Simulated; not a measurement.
# Zn2W2O14Ba2YbTa, r2SCAN: a self-consistent calculation at fixed positions

Program: an electronic-structure code (development build), plane waves with its own PAW datasets. The cell is a stack of two films. It was generated, and needn't be a real material.

## Input

Lengths are in Å, energies in eV and positions fractional. Keys for the starting density, mixing and convergence are left out.

```yaml
crystal:
  lattice:
    - [5.513441, -0.029425, -0.00146]
    - [-0.031574, 5.888737, 0.008641]
    - [-0.00254, 0.014008, 9.585633]
  atoms:
    - { symbol: Zn, position: [0.265419, 0.279088, 0.05156], spin: 0.0 }
    - { symbol: Zn, position: [0.785185, 0.642366, 0.058967], spin: 0.0 }
    - { symbol: W, position: [0.255093, 0.776492, 0.27933], spin: 1.0 }
    - { symbol: W, position: [0.770847, 0.135067, 0.279305], spin: 1.0 }
    - { symbol: O, position: [0.401561, 0.586735, 0.387182], spin: 0.0 }
    - { symbol: O, position: [0.112215, 0.568195, 0.164441], spin: 0.0 }
    - { symbol: O, position: [0.629188, 0.336292, 0.161189], spin: 0.0 }
    - { symbol: O, position: [0.911064, 0.337787, 0.390093], spin: 0.0 }
    - { symbol: O, position: [0.453674, 0.078624, 0.374701], spin: 0.0 }
    - { symbol: O, position: [0.08804, 0.055408, 0.175321], spin: 0.0 }
    - { symbol: O, position: [0.583361, 0.854485, 0.17566], spin: 0.0 }
    - { symbol: O, position: [0.938877, 0.871012, 0.369442], spin: 0.0 }
    - { symbol: Ba, position: [0.472641, 0.523061, 0.857522], spin: 0.0 }
    - { symbol: Ba, position: [0.954501, 0.032598, 0.852163], spin: 0.0 }
    - { symbol: Yb, position: [0.464963, 0.032483, 0.607921], spin: 1.0 }
    - { symbol: Ta, position: [0.967894, 0.510306, 0.610559], spin: 0.0 }
    - { symbol: O, position: [0.199198, 0.286594, 0.612228], spin: 0.0 }
    - { symbol: O, position: [0.19707, 0.772902, 0.603908], spin: 0.0 }
    - { symbol: O, position: [0.728857, 0.771408, 0.609878], spin: 0.0 }
    - { symbol: O, position: [0.723153, 0.288162, 0.608879], spin: 0.0 }
    - { symbol: O, position: [0.971937, 0.530352, 0.845623], spin: 0.0 }
    - { symbol: O, position: [0.464008, 0.021974, 0.865784], spin: 0.0 }
kpoints:
  mp_grid: { grid: [3, 3, 2], shift: [0.5, 0.5, 0.0] }
magnetization:
  spin_polarized: true
scf:
  occupations: { method: fermi_dirac }
hamiltonian:
  pseudopotentials: { kind: paw }
  xc: r2scan
basis:
  ecutwfc: 500
```

## Result

- Free energy: -71094.4479 eV per cell, -3231.5658 eV per atom (its zero depends on the PAW datasets)
- Energy extrapolated to zero smearing: -71094.3993 eV per cell
- Valence electrons: 193
- k-points at the start of the run: 10
- Spin: collinear
- Total spin moment of the cell: about 1.1 μB

Electrons near each atom are the smooth valence density's integral over a sphere (radii in Å: Zn 1.40, W 1.40, O 0.95, Ba 1.40, Yb 1.40, Ta 1.40). The spheres may overlap, only waves up to 11 Å⁻¹ are summed, and the values aren't ionic charges. The spin moments are the program's own, from other spheres that don't overlap.

| Atom | Electrons | Spin moment, μB |
|---|---|---|
| Zn 1 | 11.17 | -0.01 |
| Zn 2 | 11.18 | 0.00 |
| W 3 | 13.24 | 0.00 |
| W 4 | 13.29 | 0.00 |
| O 5 | 5.71 | 0.00 |
| O 6 | 5.77 | 0.00 |
| O 7 | 5.76 | 0.00 |
| O 8 | 5.74 | 0.00 |
| O 9 | 5.71 | 0.00 |
| O 10 | 5.75 | 0.00 |
| O 11 | 5.70 | 0.00 |
| O 12 | 5.70 | 0.00 |
| Ba 13 | 7.43 | 0.00 |
| Ba 14 | 7.37 | 0.00 |
| Yb 15 | 22.35 | 0.95 |
| Ta 16 | 11.80 | 0.00 |
| O 17 | 5.82 | 0.02 |
| O 18 | 5.74 | 0.07 |
| O 19 | 5.69 | 0.07 |
| O 20 | 5.84 | 0.03 |
| O 21 | 5.59 | 0.00 |
| O 22 | 5.55 | 0.00 |

Long-wave Fourier components of the smooth valence density, as its integral over the cell times exp(-iG·r), in electrons:

| h k l | d, Å | Re | Im |
|---|---|---|---|
| 0 0 1 | 9.586 | -16.4 | -9.56 |
| 0 1 0 | 5.888 | 12.0 | -3.45 |
| 1 0 0 | 5.513 | -6.13 | -1.39 |
| 0 1 1 | 5.024 | -12.1 | -2.40 |
| 0 1 -1 | 5.011 | -21.0 | 2.48 |
| 0 0 2 | 4.793 | -8.93 | -30.1 |
| 1 0 -1 | 4.780 | 5.60 | 8.07 |
| 1 0 1 | 4.778 | 8.43 | -5.09 |
| 1 -1 0 | 4.046 | -28.4 | -9.18 |
| 1 1 0 | 4.003 | -25.0 | 1.40 |
| 1 -1 -1 | 3.731 | 24.9 | 3.92 |
| 1 -1 1 | 3.724 | 44.8 | -5.03 |
| 0 1 2 | 3.723 | -15.7 | -5.27 |
| 0 1 -2 | 3.712 | -7.58 | -5.40 |

This state isn't known to be the ground state.
